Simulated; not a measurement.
# P4Eu2Li2, PBE +U: a self-consistent calculation at fixed positions

Program: an electronic-structure code (development build), plane waves with its own PAW datasets. The cell is a known structure type with other elements put in, at an estimated volume. It was generated, and needn't be a real material.

## Input

Lengths are in Å, energies in eV and positions fractional. Keys for the starting density, mixing and convergence are left out.

```yaml
crystal:
  lattice:
    - [3.81035296, 6.59971878, 0.0]
    - [-1.90517648, 3.29985939, 0.0]
    - [0.0, -2.19990626, 6.44248764]
  atoms:
    - { symbol: P, position: [0.129, 0.258, 0.774] }
    - { symbol: P, position: [0.629, 0.258, 0.774] }
    - { symbol: P, position: [0.371, 0.742, 0.226] }
    - { symbol: P, position: [0.871, 0.742, 0.226] }
    - { symbol: Eu, position: [0.0, 0.0, 0.0], spin: 7.0 }
    - { symbol: Eu, position: [0.5, 0.0, 0.0], spin: 7.0 }
    - { symbol: Li, position: [0.25, 0.5, 0.5] }
    - { symbol: Li, position: [0.75, 0.5, 0.5] }
kpoints:
  mp_grid: { grid: [3, 6, 3], shift: [0.0, 0.0, 0.0] }
magnetization:
  spin_polarized: true
scf:
  occupations: { method: gaussian, width: 0.0116 }
hamiltonian:
  pseudopotentials: { kind: paw }
  xc: pbe
  hubbard: { projectors: atomic, sites: [{ species: Eu, l: f, u_eff: 7.27 }] }
basis:
  ecutwfc: 420
```

## Result

- Free energy: -20964.2067 eV per cell, -2620.5258 eV per atom (its zero depends on the PAW datasets)
- Energy extrapolated to zero smearing: -20964.2065 eV per cell
- Valence electrons: 60
- k-points at the start of the run: 28
- Spin: collinear
- Total spin moment of the cell: about 13.1 μB

Electrons near each atom are the smooth valence density's integral over a sphere (radii in Å: P 1.39, Eu 1.40, Li 1.40). The spheres may overlap, only waves up to 11 Å⁻¹ are summed, and the values aren't ionic charges. The spin moments are the program's own, from other spheres that don't overlap.

| Atom | Electrons | Spin moment, μB |
|---|---|---|
| P 1 | 4.42 | -0.07 |
| P 2 | 4.42 | -0.07 |
| P 3 | 4.42 | -0.07 |
| P 4 | 4.42 | -0.07 |
| Eu 5 | 15.25 | 6.55 |
| Eu 6 | 15.25 | 6.55 |
| Li 7 | 2.53 | -0.02 |
| Li 8 | 2.53 | -0.02 |

Long-wave Fourier components of the smooth valence density, as its integral over the cell times exp(-iG·r), in electrons:

| h k l | d, Å | Re | Im |
|---|---|---|---|
| 0 0 1 | 6.442 | 26.8 | 0.00 |
| 2 0 0 | 3.253 | 16.6 | 0.00 |
| 0 1 0 | 3.253 | 16.6 | 0.00 |
| 2 1 -1 | 3.253 | 16.6 | 0.00 |
| 0 0 2 | 3.221 | 16.7 | 0.00 |
| 2 0 -1 | 3.123 | 16.3 | 0.00 |
| 0 1 -1 | 3.123 | 16.3 | 0.00 |
| 2 1 0 | 3.123 | 16.3 | 0.00 |
| 2 0 1 | 2.725 | 26.6 | 0.00 |
| 0 1 1 | 2.725 | 26.6 | 0.00 |
| 2 1 -2 | 2.725 | 26.6 | 0.00 |
| 2 0 -2 | 2.510 | 11.7 | 0.00 |
| 0 1 -2 | 2.510 | 11.7 | 0.00 |
| 2 1 1 | 2.510 | 11.7 | 0.00 |

This state isn't known to be the ground state.
